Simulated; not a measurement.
# Y4C4I4, PBE: a self-consistent calculation at fixed positions

Program: an electronic-structure code (development build), plane waves with its own PAW datasets. The cell is strained, with displaced atoms. It was generated, and needn't be a real material.

## Input

Lengths are in Å, energies in eV and positions fractional. Keys for the starting density, mixing and convergence are left out.

```yaml
crystal:
  lattice:
    - [3.52791, 5.710773, 0.001548]
    - [3.616775, -1.958559, -0.094058]
    - [0.745799, -0.134792, -10.193545]
  atoms:
    - { symbol: "Y", position: [0.074781, 0.223504, 0.864042] }
    - { symbol: "Y", position: [0.574408, 0.725792, 0.867855] }
    - { symbol: "Y", position: [0.425276, 0.282347, 0.137525] }
    - { symbol: "Y", position: [0.925915, 0.781505, 0.133827] }
    - { symbol: C, position: [0.213136, 0.638577, 0.969671] }
    - { symbol: C, position: [0.711236, 0.141225, 0.967426] }
    - { symbol: C, position: [0.286517, 0.864999, 0.031233] }
    - { symbol: C, position: [0.790255, 0.364312, 0.031302] }
    - { symbol: I, position: [0.086521, 0.251556, 0.330493] }
    - { symbol: I, position: [0.584903, 0.760724, 0.33238] }
    - { symbol: I, position: [0.415574, 0.247374, 0.665791] }
    - { symbol: I, position: [0.910331, 0.738249, 0.666285] }
kpoints:
  mp_grid: { grid: [3, 5, 2], shift: [0.5, 0.5, 0.0] }
magnetization:
  spin_polarized: false
scf:
  occupations: { method: fermi_dirac, width: 0.0189 }
  lower_state_search: "off"
hamiltonian:
  pseudopotentials: { kind: paw }
  xc: pbe
total_charge: 1
basis:
  ecutwfc: 420
```

## Result

- Free energy: -46469.8353 eV per cell, -3872.4863 eV per atom (its zero depends on the PAW datasets)
- Energy extrapolated to zero smearing: -46469.8334 eV per cell
- Valence electrons: 127
- k-points at the start of the run: 16
- Spin: not polarised

Electrons near each atom are the smooth valence density's integral over a sphere (radii in Å: Y 1.40, C 1.06, I 1.40). The spheres may overlap, only waves up to 11 Å⁻¹ are summed, and the values aren't ionic charges.

| Atom | Electrons |
|---|---|
| Y 1 | 8.92 |
| Y 2 | 8.94 |
| Y 3 | 8.93 |
| Y 4 | 8.93 |
| C 5 | 4.28 |
| C 6 | 4.24 |
| C 7 | 4.28 |
| C 8 | 4.24 |
| I 9 | 15.14 |
| I 10 | 15.14 |
| I 11 | 15.13 |
| I 12 | 15.13 |

Long-wave Fourier components of the smooth valence density, as its integral over the cell times exp(-iG·r), in electrons:

| h k l | d, Å | Re | Im |
|---|---|---|---|
| 0 0 1 | 10.175 | 9.68 | -0.37 |
| 1 0 0 | 6.700 | -0.29 | 0.21 |
| 1 0 1 | 5.652 | -0.21 | -0.15 |
| 1 0 -1 | 5.541 | 0.93 | -0.10 |
| 0 0 2 | 5.087 | -19.8 | -0.42 |
| 1 0 2 | 4.095 | 0.10 | 0.09 |
| 0 1 0 | 4.090 | 0.04 | -0.08 |
| 1 0 -2 | 4.010 | -0.30 | 0.35 |
| 0 1 1 | 3.922 | -0.04 | -0.92 |
| 0 1 -1 | 3.680 | 0.07 | 1.19 |
| 1 1 0 | 3.579 | -26.6 | -0.16 |
| 1 1 1 | 3.478 | -3.55 | -0.71 |
| 1 -1 0 | 3.409 | 26.3 | 0.18 |
| 0 0 3 | 3.392 | 33.9 | 1.38 |

This state isn't known to be the ground state.
